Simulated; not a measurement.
# Cs2Ag6Se4, r2SCAN: a self-consistent calculation at fixed positions

Program: an electronic-structure code (development build), plane waves with its own PAW datasets. The cell is a crystal's, with a point defect. It was generated, and needn't be a real material. It carries a charge of -1 e.

## Input

Lengths are in Å, energies in eV and positions fractional. Keys for the starting density, mixing and convergence are left out.

```yaml
crystal:
  lattice:
    - [-0.031638, 4.397475, -0.020733]
    - [8.312912, -2.258374, 0.046608]
    - [3.430164, 0.01429, -8.30443]
  atoms:
    - { symbol: Cs, position: [0.14866, 0.26342, 0.938954] }
    - { symbol: Cs, position: [0.857444, 0.717325, 0.057764] }
    - { symbol: Ag, position: [0.598338, 0.171585, 0.361878] }
    - { symbol: Ag, position: [0.395622, 0.813599, 0.64676] }
    - { symbol: Se, position: [0.516395, 0.049899, 0.767742] }
    - { symbol: Se, position: [0.491444, 0.951707, 0.214579] }
    - { symbol: Ag, position: [0.055499, 0.101106, 0.607561] }
    - { symbol: Ag, position: [0.973192, 0.897683, 0.395535] }
    - { symbol: Ag, position: [0.210173, 0.406642, 0.317218] }
    - { symbol: Se, position: [0.779432, 0.614816, 0.666272] }
    - { symbol: Se, position: [0.690618, 0.383735, 0.551891] }
    - { symbol: Ag, position: [0.319689, 0.617313, 0.442436] }
kpoints:
  mp_grid: { grid: [4, 3, 2], shift: [0.0, 0.0, 0.5] }
magnetization:
  spin_polarized: true
scf:
  occupations: { method: cold, width: 0.233 }
hamiltonian:
  pseudopotentials: { kind: paw }
  xc: r2scan
total_charge: -1
basis:
  ecutwfc: 500
```

## Result

- Free energy: -78899.2696 eV per cell, -6574.9391 eV per atom (its zero depends on the PAW datasets)
- Energy extrapolated to zero smearing: -78899.2520 eV per cell
- Valence electrons: 197
- k-points at the start of the run: 12
- Spin: collinear, with every site's spin moment under 0.01 μB

Electrons near each atom are the smooth valence density's integral over a sphere (radii in Å: Cs 1.40, Ag 1.40, Se 1.40). The spheres may overlap, only waves up to 11 Å⁻¹ are summed, and the values aren't ionic charges.

| Atom | Electrons |
|---|---|
| Cs 1 | 6.71 |
| Cs 2 | 6.72 |
| Ag 3 | 18.06 |
| Ag 4 | 18.11 |
| Se 5 | 15.20 |
| Se 6 | 15.12 |
| Ag 7 | 18.14 |
| Ag 8 | 18.11 |
| Ag 9 | 18.18 |
| Se 10 | 15.14 |
| Se 11 | 15.05 |
| Ag 12 | 18.16 |

Long-wave Fourier components of the smooth valence density, as the integral over the cell of the density times exp(-iG·r), in electrons:

| h k l | d, Å | Re | Im |
|---|---|---|---|
| 0 0 1 | 8.319 | -77.4 | -3.52 |
| 0 1 0 | 7.682 | 20.0 | 2.53 |
| 0 1 1 | 7.148 | -2.36 | 2.56 |
| 0 1 -1 | 4.810 | 13.1 | -6.13 |
| 0 1 2 | 4.424 | -3.92 | -2.27 |
| 1 -1 0 | 4.246 | -14.6 | 3.80 |
| 1 0 0 | 4.208 | -20.1 | -6.44 |
| 0 0 2 | 4.160 | -11.8 | 0.13 |
| 0 2 1 | 4.131 | 21.7 | -2.15 |
| 1 0 1 | 3.938 | -12.4 | 1.77 |
| 1 -1 -1 | 3.937 | -17.1 | -2.38 |
| 0 2 0 | 3.841 | 12.3 | -3.89 |
| 1 -1 1 | 3.644 | 15.5 | 1.34 |
| 1 0 -1 | 3.596 | 13.4 | 3.87 |

This state isn't known to be the ground state.
